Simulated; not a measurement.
# FeCo2S4, a composed functional: a self-consistent calculation at fixed positions

Program: an electronic-structure code (development build), plane waves with its own PAW datasets. The cell is a known structure type with other elements put in, at an estimated volume. It was generated, and needn't be a real material.

## Input

Lengths are in Å, energies in eV and positions fractional. Keys for the starting density, mixing and convergence are left out.

```yaml
crystal:
  lattice:
    - [0.0, 5.1606114, 0.0]
    - [5.1606114, 0.0, 0.0]
    - [2.5803052, 2.5803052, -5.11090871]
  atoms:
    - { symbol: Fe, position: [0.0, 0.0, 0.0] }
    - { symbol: Co, position: [0.75, 0.25, 0.5] }
    - { symbol: S, position: [0.38, 0.39, 0.74] }
    - { symbol: S, position: [0.61, 0.12, 0.26] }
    - { symbol: S, position: [0.88, 0.87, 0.74] }
    - { symbol: S, position: [0.13, 0.62, 0.26] }
    - { symbol: Co, position: [0.5, 0.5, 0.0] }
kpoints:
  mp_grid: { grid: [4, 4, 4], shift: [0.0, 0.0, 0.0] }
magnetization:
  spin_polarized: false
scf:
  occupations: { method: fermi_dirac }
  lower_state_search: "off"
hamiltonian:
  pseudopotentials: { kind: paw }
  xc: { exchange: { pbe: 0.45, b88: 0.55 }, correlation: lda }
basis:
  ecutwfc: 420
```

## Result

- Free energy: -18516.1783 eV per cell, -2645.1683 eV per atom (its zero depends on the PAW datasets)
- Energy extrapolated to zero smearing: -18516.0436 eV per cell
- Valence electrons: 74
- k-points at the start of the run: 14
- Spin: not polarised

Electrons near each atom are the smooth valence density's integral over a sphere (radii in Å: Fe 1.40, Co 1.39, S 1.32). The spheres may overlap, only waves up to 11 Å⁻¹ are summed, and the values aren't ionic charges.

| Atom | Electrons |
|---|---|
| Fe 1 | 15.70 |
| Co 2 | 16.83 |
| S 3 | 5.40 |
| S 4 | 5.40 |
| S 5 | 5.40 |
| S 6 | 5.40 |
| Co 7 | 16.83 |

Long-wave Fourier components of the smooth valence density, as the integral over the cell of the density times exp(-iG·r), in electrons:

| h k l | d, Å | Re | Im |
|---|---|---|---|
| 0 0 1 | 5.111 | 12.9 | 0.00 |
| 0 1 0 | 4.607 | -1.46 | -14.3 |
| 0 1 1 | 4.607 | -1.46 | 14.3 |
| 1 0 0 | 4.607 | -1.46 | 14.3 |
| 1 0 1 | 4.607 | -1.46 | -14.3 |
| 1 1 1 | 3.649 | 12.5 | 0.00 |
| 1 -1 0 | 3.649 | 12.5 | 0.00 |
| 1 1 0 | 2.970 | 36.4 | 10.3 |
| 1 1 2 | 2.970 | 36.4 | -10.3 |
| 1 -1 1 | 2.970 | 36.4 | 10.3 |
| 1 -1 -1 | 2.970 | 36.4 | -10.3 |
| 0 1 2 | 2.843 | -0.93 | -12.4 |
| 1 0 2 | 2.843 | -0.93 | 12.4 |
| 0 1 -1 | 2.843 | -0.93 | 12.4 |

This state isn't known to be the ground state. Spin polarisation was switched off, and a magnetic state may lie much lower.
